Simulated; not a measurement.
# DyAg2In, PBE: a self-consistent calculation at fixed positions

Program: an electronic-structure code (development build), plane waves with its own PAW datasets. The cell matches entry 1509789 of the Crystallography Open Database, at 0.995 times its volume per atom.

## Input

Lengths are in Å, energies in eV and positions fractional. Keys for the starting density, mixing and convergence are left out.

```yaml
crystal:
  lattice:
    - [0.0, 3.42865, 3.42865]
    - [3.42865, 0.0, 3.42865]
    - [3.42865, 3.42865, 0.0]
  atoms:
    - { symbol: Dy, position: [0.0, 0.0, 0.0] }
    - { symbol: Ag, position: [0.25, 0.25, 0.25] }
    - { symbol: Ag, position: [0.75, 0.75, 0.75] }
    - { symbol: In, position: [0.5, 0.5, 0.5] }
kpoints:
  mp_grid: { grid: [5, 5, 5], shift: [0.0, 0.0, 0.0] }
magnetization:
  spin_polarized: false
scf:
  occupations: { method: fermi_dirac }
  lower_state_search: "off"
hamiltonian:
  pseudopotentials: { kind: paw }
  xc: pbe
basis:
  ecutwfc: 420
```

## Result

- Free energy: -31381.9452 eV per cell, -7845.4863 eV per atom (its zero depends on the PAW datasets)
- Energy extrapolated to zero smearing: -31381.5300 eV per cell
- Valence electrons: 71
- k-points at the start of the run: 10
- Spin: not polarised

Electrons near each atom are the smooth valence density's integral over a sphere (radii in Å: Dy 1.40, Ag 1.40, In 1.40). The spheres may overlap, only waves up to 11 Å⁻¹ are summed, and the values aren't ionic charges.

| Atom | Electrons |
|---|---|
| Dy 1 | 17.98 |
| Ag 2 | 18.16 |
| Ag 3 | 18.16 |
| In 4 | 11.53 |

Long-wave Fourier components of the smooth valence density, as its integral over the cell times exp(-iG·r), in electrons:

| h k l | d, Å | Re | Im |
|---|---|---|---|
| 0 0 1 | 3.959 | 5.66 | 0.00 |
| 0 1 0 | 3.959 | 5.66 | 0.00 |
| 1 0 0 | 3.959 | 5.66 | 0.00 |
| 1 1 1 | 3.959 | 5.66 | 0.00 |
| 0 1 1 | 3.429 | -5.33 | 0.00 |
| 1 0 1 | 3.429 | -5.33 | 0.00 |
| 1 1 0 | 3.429 | -5.33 | 0.00 |
| 0 1 -1 | 2.424 | 37.6 | 0.00 |
| 1 0 -1 | 2.424 | 37.6 | 0.00 |
| 1 1 2 | 2.424 | 37.6 | 0.00 |
| 1 2 1 | 2.424 | 37.6 | 0.00 |
| 1 -1 0 | 2.424 | 37.6 | 0.00 |
| 2 1 1 | 2.424 | 37.6 | 0.00 |
| 0 1 2 | 2.068 | 4.11 | 0.00 |

This state isn't known to be the ground state.
